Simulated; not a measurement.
# F6KRb2Bi, PBE: a self-consistent calculation at fixed positions

Program: an electronic-structure code (development build), plane waves with its own PAW datasets. The cell is strained, with displaced atoms. It was generated, and needn't be a real material.

## Input

Lengths are in Å, energies in eV and positions fractional. Keys for the starting density, mixing and convergence are left out.

```yaml
crystal:
  lattice:
    - [-0.062011, 4.567117, 4.604678]
    - [4.655248, -0.038156, 4.580822]
    - [4.581489, 4.469503, 0.035603]
  atoms:
    - { symbol: F, position: [0.780423, 0.222847, 0.211387] }
    - { symbol: F, position: [0.272906, 0.735349, 0.217496] }
    - { symbol: F, position: [0.199946, 0.784554, 0.764148] }
    - { symbol: F, position: [0.740063, 0.23847, 0.771882] }
    - { symbol: F, position: [0.246862, 0.248379, 0.770729] }
    - { symbol: F, position: [0.797491, 0.772285, 0.201769] }
    - { symbol: K, position: [0.510822, 0.522047, 0.44406] }
    - { symbol: Rb, position: [0.279091, 0.222502, 0.236767] }
    - { symbol: Rb, position: [0.770105, 0.742018, 0.743905] }
    - { symbol: Bi, position: [0.985067, 0.00493, 0.002199] }
kpoints:
  mp_grid: { grid: [4, 4, 4], shift: [0.0, 0.0, 0.0] }
magnetization:
  spin_polarized: false
scf:
  occupations: { method: fermi_dirac }
  lower_state_search: "off"
hamiltonian:
  pseudopotentials: { kind: paw }
  xc: pbe
basis:
  ecutwfc: 420
```

## Result

- Free energy: -25326.6480 eV per cell, -2532.6648 eV per atom (its zero depends on the PAW datasets)
- Energy extrapolated to zero smearing: -25326.6480 eV per cell
- Valence electrons: 84
- k-points at the start of the run: 36
- Spin: not polarised

Electrons near each atom are the smooth valence density's integral over a sphere (radii in Å: F 0.96, K 1.40, Rb 1.40, Bi 1.40). The spheres may overlap, only waves up to 11 Å⁻¹ are summed, and the values aren't ionic charges.

| Atom | Electrons |
|---|---|
| F 1 | 6.78 |
| F 2 | 6.73 |
| F 3 | 6.72 |
| F 4 | 6.71 |
| F 5 | 6.69 |
| F 6 | 6.80 |
| K 7 | 8.06 |
| Rb 8 | 7.44 |
| Rb 9 | 7.44 |
| Bi 10 | 13.20 |

Long-wave Fourier components of the smooth valence density, as its integral over the cell times exp(-iG·r), in electrons:

| h k l | d, Å | Re | Im |
|---|---|---|---|
| 1 0 0 | 5.367 | 8.02 | 1.39 |
| 0 1 0 | 5.329 | 8.68 | 0.52 |
| 1 1 1 | 5.271 | 6.32 | -0.36 |
| 0 0 1 | 5.216 | 12.4 | -1.93 |
| 0 1 1 | 4.648 | 18.8 | -0.05 |
| 1 1 0 | 4.575 | 18.6 | 3.35 |
| 1 0 1 | 4.536 | 17.7 | 5.04 |
| 1 -1 0 | 3.295 | 12.6 | -1.36 |
| 1 2 1 | 3.265 | 12.2 | 4.21 |
| 1 0 -1 | 3.256 | 12.5 | -1.64 |
| 2 1 1 | 3.242 | 11.6 | 4.79 |
| 0 1 -1 | 3.200 | 11.4 | -2.31 |
| 1 1 2 | 3.199 | 11.4 | -0.14 |
| 1 -1 -1 | 2.817 | -2.48 | 1.96 |

This state isn't known to be the ground state.
